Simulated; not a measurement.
# F6NaBiCs2, PBE with spin-orbit coupling: a self-consistent calculation at fixed positions

Program: an electronic-structure code (development build), plane waves with its own PAW datasets. The cell is strained, with displaced atoms. It was generated, and needn't be a real material.

## Input

Lengths are in Å, energies in eV and positions fractional. Keys for the starting density, mixing and convergence are left out.

```yaml
crystal:
  lattice:
    - [0.189308, 4.735542, 4.512284]
    - [4.920773, 0.164553, 4.537039]
    - [4.935129, 4.774651, 0.150198]
  atoms:
    - { symbol: F, position: [0.755168, 0.219628, 0.278151] }
    - { symbol: F, position: [0.22678, 0.79124, 0.24433] }
    - { symbol: F, position: [0.225972, 0.756922, 0.784531] }
    - { symbol: F, position: [0.745687, 0.279576, 0.754603] }
    - { symbol: F, position: [0.206554, 0.28801, 0.769135] }
    - { symbol: F, position: [0.748461, 0.756689, 0.238735] }
    - { symbol: Na, position: [0.514222, 0.552603, 0.449296] }
    - { symbol: Bi, position: [0.013513, 0.988292, 0.998072] }
    - { symbol: Cs, position: [0.235402, 0.283142, 0.264404] }
    - { symbol: Cs, position: [0.748629, 0.71825, 0.777504] }
kpoints:
  mp_grid: { grid: [4, 4, 4], shift: [0.5, 0.5, 0.5] }
magnetization:
  noncollinear: true
  spin_orbit: true
scf:
  occupations: { method: methfessel_paxton, width: 0.0987 }
hamiltonian:
  pseudopotentials: { kind: paw_fr }
  xc: pbe
basis:
  ecutwfc: 420
```

## Result

- Free energy: -30133.7380 eV per cell, -3013.3738 eV per atom (its zero depends on the PAW datasets)
- Energy extrapolated to zero smearing: -30133.7380 eV per cell
- Valence electrons: 84
- k-points at the start of the run: 32
- Spin: spinor wavefunctions, with every site's spin moment under 0.01 μB

Electrons near each atom are the smooth valence density's integral over a sphere (radii in Å: F 0.96, Na 1.40, Bi 1.40, Cs 1.40). The spheres may overlap, only waves up to 11 Å⁻¹ are summed, and the values aren't ionic charges.

| Atom | Electrons |
|---|---|
| F 1 | 6.66 |
| F 2 | 6.70 |
| F 3 | 6.69 |
| F 4 | 6.66 |
| F 5 | 6.68 |
| F 6 | 6.72 |
| Na 7 | 8.49 |
| Bi 8 | 12.71 |
| Cs 9 | 6.70 |
| Cs 10 | 6.70 |

Long-wave Fourier components of the smooth valence density, as its integral over the cell times exp(-iG·r), in electrons:

| h k l | d, Å | Re | Im |
|---|---|---|---|
| 1 1 1 | 5.554 | 5.88 | 0.52 |
| 0 0 1 | 5.314 | 6.53 | -2.45 |
| 0 1 0 | 5.303 | 2.35 | 3.44 |
| 1 0 0 | 5.270 | 7.86 | 0.27 |
| 0 1 1 | 4.827 | 20.2 | -1.00 |
| 1 0 1 | 4.668 | 20.2 | 0.40 |
| 1 1 0 | 4.446 | 19.7 | -3.71 |
| 1 1 2 | 3.429 | 11.7 | 3.99 |
| 1 2 1 | 3.332 | 9.82 | -5.19 |
| 1 -1 0 | 3.288 | 10.5 | 0.50 |
| 2 1 1 | 3.263 | 10.8 | -3.14 |
| 1 0 -1 | 3.212 | 10.7 | -6.07 |
| 0 1 -1 | 3.178 | 8.67 | 4.13 |
| 1 2 2 | 2.953 | -4.64 | 2.52 |

This state isn't known to be the ground state.
